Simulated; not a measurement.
# Ru4Nd2, PBE: a self-consistent calculation at fixed positions

Program: an electronic-structure code (development build), plane waves with its own PAW datasets. The cell is a known structure type with other elements put in, then strained and with its atoms displaced. It was generated, and needn't be a real material.

## Input

Lengths are in Å, energies in eV and positions fractional. Keys for the starting density, mixing and convergence are left out.

```yaml
crystal:
  lattice:
    - [-2.197534, 3.557501, 3.752693]
    - [4.318858, -0.025928, -0.020458]
    - [2.155944, 3.495401, -3.718407]
  atoms:
    - { symbol: Ru, position: [0.237215, 0.209467, 0.864989] }
    - { symbol: Ru, position: [0.640277, 0.17443, 0.313175] }
    - { symbol: Ru, position: [0.752309, 0.828389, 0.123979] }
    - { symbol: Ru, position: [0.423124, 0.877779, 0.712714] }
    - { symbol: Nd, position: [0.797246, 0.577282, 0.685454] }
    - { symbol: Nd, position: [0.200178, 0.425501, 0.29141] }
kpoints:
  mp_grid: { grid: [4, 5, 4], shift: [0.5, 0.5, 0.5] }
magnetization:
  spin_polarized: false
scf:
  occupations: { method: fermi_dirac }
  lower_state_search: "off"
hamiltonian:
  pseudopotentials: { kind: paw }
  xc: pbe
basis:
  ecutwfc: 420
```

## Result

- Free energy: -38173.7762 eV per cell, -6362.2960 eV per atom (its zero depends on the PAW datasets)
- Energy extrapolated to zero smearing: -38173.2742 eV per cell
- Valence electrons: 92
- k-points at the start of the run: 40
- Spin: not polarised

Electrons near each atom are the smooth valence density's integral over a sphere (radii in Å: Ru 1.40, Nd 1.40). The spheres may overlap, only waves up to 11 Å⁻¹ are summed, and the values aren't ionic charges.

| Atom | Electrons |
|---|---|
| Ru 1 | 15.17 |
| Ru 2 | 15.45 |
| Ru 3 | 15.31 |
| Ru 4 | 15.42 |
| Nd 5 | 11.72 |
| Nd 6 | 11.67 |

Long-wave Fourier components of the smooth valence density, as its integral over the cell times exp(-iG·r), in electrons:

| h k l | d, Å | Re | Im |
|---|---|---|---|
| 1 0 0 | 5.146 | -12.7 | 4.20 |
| 0 0 1 | 5.097 | 3.21 | 0.82 |
| 1 -1 -1 | 3.751 | 5.33 | 2.59 |
| 1 0 -1 | 3.725 | -10.6 | 0.10 |
| 0 1 0 | 3.721 | 6.95 | -3.13 |
| 1 -1 0 | 3.702 | 2.15 | 4.10 |
| 0 1 1 | 3.664 | -2.20 | 3.29 |
| 1 0 1 | 3.526 | 18.8 | -5.32 |
| 2 -1 -1 | 2.643 | -17.8 | -2.34 |
| 1 -1 -2 | 2.616 | 9.30 | 0.20 |
| 0 1 -1 | 2.609 | 10.2 | -0.32 |
| 1 1 0 | 2.608 | -22.1 | 1.06 |
| 2 -1 0 | 2.589 | 20.5 | -4.06 |
| 2 0 0 | 2.573 | -21.8 | -2.52 |

This state isn't known to be the ground state.
